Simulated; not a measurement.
# Bi4FeSe7, PBE with spin-orbit coupling: a self-consistent calculation at fixed positions

Program: an electronic-structure code (development build), plane waves with its own PAW datasets. The cell is a known structure type with other elements put in, then strained and with its atoms displaced. It was generated, and needn't be a real material.

## Input

Lengths are in Å, energies in eV and positions fractional. Keys for the starting density, mixing and convergence are left out.

```yaml
crystal:
  lattice:
    - [0.082976, 3.972956, 0.032659]
    - [6.592537, -1.853045, -0.003996]
    - [3.030171, -0.032858, -11.981679]
  atoms:
    - { symbol: Bi, position: [0.119524, 0.246139, 0.076448] }
    - { symbol: Bi, position: [0.882351, 0.758407, 0.926306] }
    - { symbol: Bi, position: [0.318251, 0.633312, 0.339676] }
    - { symbol: Bi, position: [0.682523, 0.359634, 0.662874] }
    - { symbol: Fe, position: [0.007825, 0.001626, 0.495908] }
    - { symbol: Se, position: [0.966914, 0.936208, 0.309989] }
    - { symbol: Se, position: [0.038029, 0.064172, 0.694917] }
    - { symbol: Se, position: [0.244813, 0.510113, 0.852842] }
    - { symbol: Se, position: [0.748972, 0.496514, 0.141153] }
    - { symbol: Se, position: [0.362371, 0.70036, 0.549684] }
    - { symbol: Se, position: [0.644178, 0.291528, 0.455541] }
    - { symbol: Se, position: [0.499752, 0.995286, 0.000629] }
kpoints:
  mp_grid: { grid: [5, 3, 2], shift: [0.5, 0.5, 0.0] }
magnetization:
  noncollinear: true
  spin_orbit: true
scf:
  occupations: { method: fermi_dirac }
hamiltonian:
  pseudopotentials: { kind: paw_fr }
  xc: pbe
total_charge: -1
basis:
  ecutwfc: 420
```

## Result

- Free energy: -92510.3365 eV per cell, -7709.1947 eV per atom (its zero depends on the PAW datasets)
- Energy extrapolated to zero smearing: -92510.2117 eV per cell
- Valence electrons: 189
- k-points at the start of the run: 16
- Spin: spinor wavefunctions, with every site's spin moment under 0.01 μB

Electrons near each atom are the smooth valence density's integral over a sphere (radii in Å: Bi 1.40, Fe 1.40, Se 1.40). The spheres may overlap, only waves up to 11 Å⁻¹ are summed, and the values aren't ionic charges.

| Atom | Electrons |
|---|---|
| Bi 1 | 12.80 |
| Bi 2 | 12.82 |
| Bi 3 | 12.81 |
| Bi 4 | 12.83 |
| Fe 5 | 15.35 |
| Se 6 | 15.05 |
| Se 7 | 15.04 |
| Se 8 | 14.98 |
| Se 9 | 15.01 |
| Se 10 | 14.98 |
| Se 11 | 15.00 |
| Se 12 | 15.07 |

Long-wave Fourier components of the smooth valence density, as its integral over the cell times exp(-iG·r), in electrons:

| h k l | d, Å | Re | Im |
|---|---|---|---|
| 0 0 1 | 11.986 | -11.2 | 0.47 |
| 0 1 0 | 6.430 | 3.20 | 0.27 |
| 0 1 1 | 6.347 | -3.79 | 0.74 |
| 0 0 2 | 5.993 | 27.9 | 0.20 |
| 0 1 -1 | 5.166 | -15.9 | 1.71 |
| 0 1 2 | 5.039 | -11.6 | 2.24 |
| 0 0 3 | 3.995 | 6.10 | -3.28 |
| 0 1 -2 | 3.932 | 38.2 | -1.40 |
| 1 0 0 | 3.841 | 15.5 | -0.78 |
| 0 1 3 | 3.839 | -6.90 | 0.52 |
| 1 -1 0 | 3.748 | 14.9 | 0.41 |
| 1 0 1 | 3.720 | 7.48 | 0.44 |
| 1 -1 -1 | 3.668 | 3.44 | 1.21 |
| 1 0 -1 | 3.598 | -11.2 | 0.97 |

A later search on this cell and these settings reached a state 61 meV per atom lower, so the state above isn't the ground state.
